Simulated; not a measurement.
# Ba2CoO6W, r2SCAN +U: a self-consistent calculation at fixed positions

Program: an electronic-structure code (development build), plane waves with its own PAW datasets. The cell is a slab in vacuum. It was generated, and needn't be a real material.

## Input

Lengths are in Å, energies in eV and positions fractional. Keys for the starting density, mixing and convergence are left out.

```yaml
crystal:
  lattice:
    - [5.624046, 0.0, 0.0]
    - [2.843593, -4.777851, 0.0]
    - [0.0, 0.0, 12.937099]
  atoms:
    - { symbol: Ba, position: [0.446352, 0.474912, 0.240957] }
    - { symbol: Ba, position: [0.789741, 0.767074, 0.051594] }
    - { symbol: Co, position: [0.098519, 0.146525, 0.140754], spin: 3.0 }
    - { symbol: O, position: [0.989784, 0.482476, 0.23664] }
    - { symbol: O, position: [0.299882, 0.287097, 0.047819] }
    - { symbol: O, position: [0.291692, 0.794615, 0.04318] }
    - { symbol: O, position: [0.910868, 0.984678, 0.243274] }
    - { symbol: O, position: [0.476846, 0.957645, 0.230597] }
    - { symbol: O, position: [0.78277, 0.298548, 0.042963] }
    - { symbol: W, position: [0.771303, 0.777929, 0.320442], spin: 1.0 }
kpoints:
  mp_grid: { grid: [4, 4, 1], shift: [0.0, 0.0, 0.0] }
magnetization:
  spin_polarized: true
scf:
  occupations: { method: fermi_dirac }
hamiltonian:
  pseudopotentials: { kind: paw }
  xc: r2scan
  hubbard:
    projectors: atomic
    sites:
      - { species: Co, l: d, u_eff: 4.57 }
      - { species: W, l: d, u_eff: 3.6 }
basis:
  ecutwfc: 500
```

## Result

- Free energy: -30860.2218 eV per cell, -3086.0222 eV per atom (its zero depends on the PAW datasets)
- Energy extrapolated to zero smearing: -30860.1559 eV per cell
- Valence electrons: 87
- k-points at the start of the run: 10
- Spin: collinear
- Total spin moment of the cell: about 3.0 μB

Electrons near each atom are the smooth valence density's integral over a sphere (radii in Å: Ba 1.40, Co 1.39, O 0.95, W 1.40). The spheres may overlap, only waves up to 11 Å⁻¹ are summed, and the values aren't ionic charges. The spin moments are the program's own, from other spheres that don't overlap.

| Atom | Electrons | Spin moment, μB |
|---|---|---|
| Ba 1 | 7.39 | 0.02 |
| Ba 2 | 7.39 | 0.01 |
| Co 3 | 16.49 | 2.43 |
| O 4 | 5.82 | -0.02 |
| O 5 | 5.43 | -0.69 |
| O 6 | 5.41 | -0.75 |
| O 7 | 5.70 | -0.01 |
| O 8 | 5.77 | -0.03 |
| O 9 | 5.46 | -0.62 |
| W 10 | 13.06 | 0.74 |

Long-wave Fourier components of the smooth valence density, as its integral over the cell times exp(-iG·r), in electrons:

| h k l | d, Å | Re | Im |
|---|---|---|---|
| 0 0 1 | 12.937 | 33.0 | -59.7 |
| 0 0 2 | 6.468 | -14.2 | -23.7 |
| 1 1 0 | 4.861 | -11.0 | -8.85 |
| 1 0 0 | 4.833 | 11.8 | 3.17 |
| 0 1 0 | 4.778 | 9.27 | -0.17 |
| 1 1 1 | 4.550 | -2.07 | -1.33 |
| 1 1 -1 | 4.550 | 8.53 | -20.7 |
| 1 0 1 | 4.527 | 9.42 | -18.5 |
| 1 0 -1 | 4.527 | 2.50 | 0.20 |
| 0 1 1 | 4.482 | 4.91 | -18.6 |
| 0 1 -1 | 4.482 | 3.12 | -3.32 |
| 0 0 3 | 4.312 | 5.86 | 0.23 |
| 1 1 2 | 3.886 | -9.05 | -7.62 |
| 1 1 -2 | 3.886 | 22.3 | 2.60 |

This state isn't known to be the ground state.
